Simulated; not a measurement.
# Br4Rb2FIPd, r2SCAN: a self-consistent calculation at fixed positions

Program: an electronic-structure code (development build), plane waves with its own PAW datasets. The cell is a crystal's, with a point defect. It was generated, and needn't be a real material.

## Input

Lengths are in Å, energies in eV and positions fractional. Keys for the starting density, mixing and convergence are left out.

```yaml
crystal:
  lattice:
    - [-4.101989, 3.846325, 4.334026]
    - [4.05129, -3.781775, 4.226608]
    - [4.422786, 4.102572, -4.273862]
  atoms:
    - { symbol: Br, position: [0.184601, 0.200716, 0.342386] }
    - { symbol: Br, position: [0.182706, 0.769117, 0.00124] }
    - { symbol: Br, position: [0.808734, 0.771428, 0.600148] }
    - { symbol: Br, position: [0.770895, 0.190383, 0.973366] }
    - { symbol: Rb, position: [0.249833, 0.77152, 0.473275] }
    - { symbol: Rb, position: [0.761064, 0.28052, 0.53051] }
    - { symbol: F, position: [0.310162, 0.34614, 0.9963] }
    - { symbol: I, position: [0.651755, 0.636456, 0.019485] }
    - { symbol: Pd, position: [0.995732, 0.009186, 0.963966] }
kpoints:
  mp_grid: { grid: [3, 3, 3], shift: [0.0, 0.5, 0.5] }
magnetization:
  spin_polarized: false
scf:
  occupations: { method: fermi_dirac }
  lower_state_search: "off"
hamiltonian:
  pseudopotentials: { kind: paw }
  xc: r2scan
total_charge: 1
basis:
  ecutwfc: 500
```

## Result

- Free energy: -33059.9530 eV per cell, -3673.3281 eV per atom (its zero depends on the PAW datasets)
- Energy extrapolated to zero smearing: -33059.8428 eV per cell
- Valence electrons: 87
- k-points at the start of the run: 14
- Spin: not polarised

Electrons near each atom are the smooth valence density's integral over a sphere (radii in Å: Br 1.40, Rb 1.40, F 0.96, I 1.40, Pd 1.40). The spheres may overlap, only waves up to 11 Å⁻¹ are summed, and the values aren't ionic charges.

| Atom | Electrons |
|---|---|
| Br 1 | 6.17 |
| Br 2 | 6.05 |
| Br 3 | 6.22 |
| Br 4 | 6.14 |
| Rb 5 | 7.43 |
| Rb 6 | 7.44 |
| F 7 | 6.52 |
| I 8 | 14.75 |
| Pd 9 | 17.58 |

Long-wave Fourier components of the smooth valence density, as its integral over the cell times exp(-iG·r), in electrons:

| h k l | d, Å | Re | Im |
|---|---|---|---|
| 1 0 -1 | 6.052 | 13.7 | 0.90 |
| 0 0 1 | 6.024 | 26.2 | 1.60 |
| 0 1 0 | 5.978 | 7.29 | 5.16 |
| 1 0 0 | 5.864 | 12.6 | 6.43 |
| 0 1 -1 | 5.772 | 6.26 | -0.35 |
| 1 -1 0 | 5.570 | 23.8 | -1.21 |
| 1 1 -1 | 4.280 | 14.9 | -7.63 |
| 1 -1 -1 | 4.227 | 29.6 | 3.43 |
| 1 -1 1 | 3.965 | 29.3 | 3.05 |
| 1 0 -2 | 3.522 | -5.85 | -0.99 |
| 0 1 1 | 3.512 | 1.41 | 5.01 |
| 1 1 0 | 3.494 | 17.4 | -7.03 |
| 1 1 -2 | 3.484 | 20.8 | -12.0 |
| 2 0 -1 | 3.426 | 16.9 | -11.6 |

This state isn't known to be the ground state.
